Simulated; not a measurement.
# Au7K4Ge2, a composed functional: a self-consistent calculation at fixed positions

Program: an electronic-structure code (development build), plane waves with its own PAW datasets. The cell is strained, with displaced atoms. It was generated, and needn't be a real material.

## Input

Lengths are in Å, energies in eV and positions fractional. Keys for the starting density, mixing and convergence are left out.

```yaml
crystal:
  lattice:
    - [6.496371, 0.135071, -0.023781]
    - [-3.13121, 5.651995, 0.0104]
    - [-0.112496, -3.815516, 9.042329]
  atoms:
    - { symbol: Au, position: [0.978317, 0.010318, 0.010567] }
    - { symbol: K, position: [0.244678, 0.412072, 0.567812] }
    - { symbol: K, position: [0.826875, 0.582606, 0.444475] }
    - { symbol: Au, position: [0.769799, 0.039419, 0.781221] }
    - { symbol: Au, position: [0.784112, 0.566752, 0.777996] }
    - { symbol: Au, position: [0.198379, 0.973473, 0.767558] }
    - { symbol: Au, position: [0.193961, 0.033775, 0.248133] }
    - { symbol: Au, position: [0.801808, 0.967446, 0.220332] }
    - { symbol: Au, position: [0.219786, 0.439938, 0.244455] }
    - { symbol: Ge, position: [0.423596, 0.920724, 0.36881] }
    - { symbol: Ge, position: [0.562311, 0.136953, 0.650565] }
    - { symbol: K, position: [0.338712, 0.626271, 0.953418] }
    - { symbol: K, position: [0.686586, 0.339831, 0.039873] }
kpoints:
  mp_grid: { grid: [3, 4, 2], shift: [0.0, 0.5, 0.5] }
magnetization:
  spin_polarized: false
scf:
  occupations: { method: fermi_dirac, width: 0.0332 }
  lower_state_search: "off"
hamiltonian:
  pseudopotentials: { kind: paw }
  xc: { exchange: { pbe: 0.81, rpw86: 0.19 }, correlation: pbesol }
basis:
  ecutwfc: 420
```

## Result

- Free energy: -107055.2505 eV per cell, -8235.0193 eV per atom (its zero depends on the PAW datasets)
- Energy extrapolated to zero smearing: -107055.2421 eV per cell
- Valence electrons: 197
- k-points at the start of the run: 12
- Spin: not polarised

Electrons near each atom are the smooth valence density's integral over a sphere (radii in Å: Au 1.40, K 1.40, Ge 1.40). The spheres may overlap, only waves up to 11 Å⁻¹ are summed, and the values aren't ionic charges.

| Atom | Electrons |
|---|---|
| Au 1 | 18.14 |
| K 2 | 7.84 |
| K 3 | 7.84 |
| Au 4 | 17.97 |
| Au 5 | 17.98 |
| Au 6 | 17.86 |
| Au 7 | 18.20 |
| Au 8 | 18.11 |
| Au 9 | 17.96 |
| Ge 10 | 13.04 |
| Ge 11 | 13.46 |
| K 12 | 7.85 |
| K 13 | 7.88 |

Long-wave Fourier components of the smooth valence density, as the integral over the cell of the density times exp(-iG·r), in electrons:

| h k l | d, Å | Re | Im |
|---|---|---|---|
| 0 0 1 | 9.041 | 14.5 | 0.34 |
| 1 0 0 | 5.615 | 15.5 | 1.74 |
| 0 1 -1 | 5.593 | 11.8 | 3.58 |
| 1 -1 0 | 5.442 | 14.5 | -1.50 |
| 1 0 -1 | 5.305 | 54.3 | 17.7 |
| 0 1 0 | 5.267 | 47.1 | -6.36 |
| 1 -1 1 | 5.124 | 51.2 | -4.90 |
| 0 0 2 | 4.521 | -56.6 | 5.76 |
| 0 1 -2 | 4.371 | -8.32 | 1.65 |
| 1 0 1 | 4.370 | -7.65 | 3.59 |
| 1 -1 -1 | 4.307 | -4.00 | 22.9 |
| 1 0 -2 | 3.959 | -8.47 | 3.68 |
| 0 1 1 | 3.934 | 10.5 | -2.12 |
| 1 -1 2 | 3.867 | 0.77 | -2.76 |

This state isn't known to be the ground state.
